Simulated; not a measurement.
# B8Mo2Th2, r2SCAN with spin-orbit coupling: a self-consistent calculation at fixed positions

Program: an electronic-structure code (development build), plane waves with its own PAW datasets. The cell is strained, with displaced atoms. It was generated, and needn't be a real material.

## Input

Lengths are in Å, energies in eV and positions fractional. Keys for the starting density, mixing and convergence are left out.

```yaml
crystal:
  lattice:
    - [3.639695, 4.922306, -0.015403]
    - [3.566404, -4.865535, 0.12131]
    - [-0.053385, 0.05338, -3.846537]
  atoms:
    - { symbol: B, position: [0.358588, 0.388193, 0.533738] }
    - { symbol: B, position: [0.58942, 0.610184, 0.520966] }
    - { symbol: Mo, position: [0.189248, 0.163321, 0.964038] }
    - { symbol: Mo, position: [0.843973, 0.838226, 0.962163] }
    - { symbol: B, position: [0.079182, 0.877138, 0.525467] }
    - { symbol: B, position: [0.904069, 0.085038, 0.475205] }
    - { symbol: B, position: [0.422798, 0.081369, 0.498123] }
    - { symbol: B, position: [0.598968, 0.944725, 0.530239] }
    - { symbol: B, position: [0.093812, 0.410592, 0.479035] }
    - { symbol: B, position: [0.931542, 0.631735, 0.515043] }
    - { symbol: Th, position: [0.276048, 0.710188, 0.972041] }
    - { symbol: Th, position: [0.683696, 0.2781, 0.015371] }
kpoints:
  mp_grid: { grid: [3, 3, 5], shift: [0.0, 0.5, 0.0] }
magnetization:
  noncollinear: true
  spin_orbit: true
scf:
  occupations: { method: fermi_dirac }
hamiltonian:
  pseudopotentials: { kind: paw_fr }
  xc: r2scan
basis:
  ecutwfc: 500
```

## Result

- Free energy: -37605.1567 eV per cell, -3133.7631 eV per atom (its zero depends on the PAW datasets)
- Energy extrapolated to zero smearing: -37605.0911 eV per cell
- Valence electrons: 76
- k-points at the start of the run: 23
- Spin: spinor wavefunctions, with every site's spin moment under 0.01 μB

Electrons near each atom are the smooth valence density's integral over a sphere (radii in Å: B 1.15, Mo 1.40, Th 1.40). The spheres may overlap, only waves up to 11 Å⁻¹ are summed, and the values aren't ionic charges.

| Atom | Electrons |
|---|---|
| B 1 | 3.41 |
| B 2 | 3.04 |
| Mo 3 | 13.07 |
| Mo 4 | 13.12 |
| B 5 | 3.59 |
| B 6 | 3.11 |
| B 7 | 3.31 |
| B 8 | 3.36 |
| B 9 | 3.14 |
| B 10 | 3.40 |
| Th 11 | 8.83 |
| Th 12 | 8.76 |

Long-wave Fourier components of the smooth valence density, as its integral over the cell times exp(-iG·r), in electrons:

| h k l | d, Å | Re | Im |
|---|---|---|---|
| 1 0 0 | 5.845 | 6.67 | -2.26 |
| 0 1 0 | 5.757 | 9.45 | 0.42 |
| 1 -1 0 | 4.892 | 10.4 | -2.93 |
| 0 0 1 | 3.844 | 15.2 | 5.92 |
| 1 1 0 | 3.602 | -1.67 | 4.86 |
| 0 1 -1 | 3.257 | 8.06 | -2.41 |
| 1 0 -1 | 3.222 | 3.29 | -2.03 |
| 1 0 1 | 3.202 | 5.97 | 0.42 |
| 0 1 1 | 3.140 | 4.29 | 1.20 |
| 1 -1 1 | 3.065 | 7.43 | 1.23 |
| 2 -1 0 | 2.989 | 9.48 | -0.85 |
| 1 -1 -1 | 2.982 | 6.85 | -5.99 |
| 1 -2 0 | 2.953 | 9.06 | -1.00 |
| 2 0 0 | 2.923 | -9.77 | 0.09 |

This state isn't known to be the ground state.
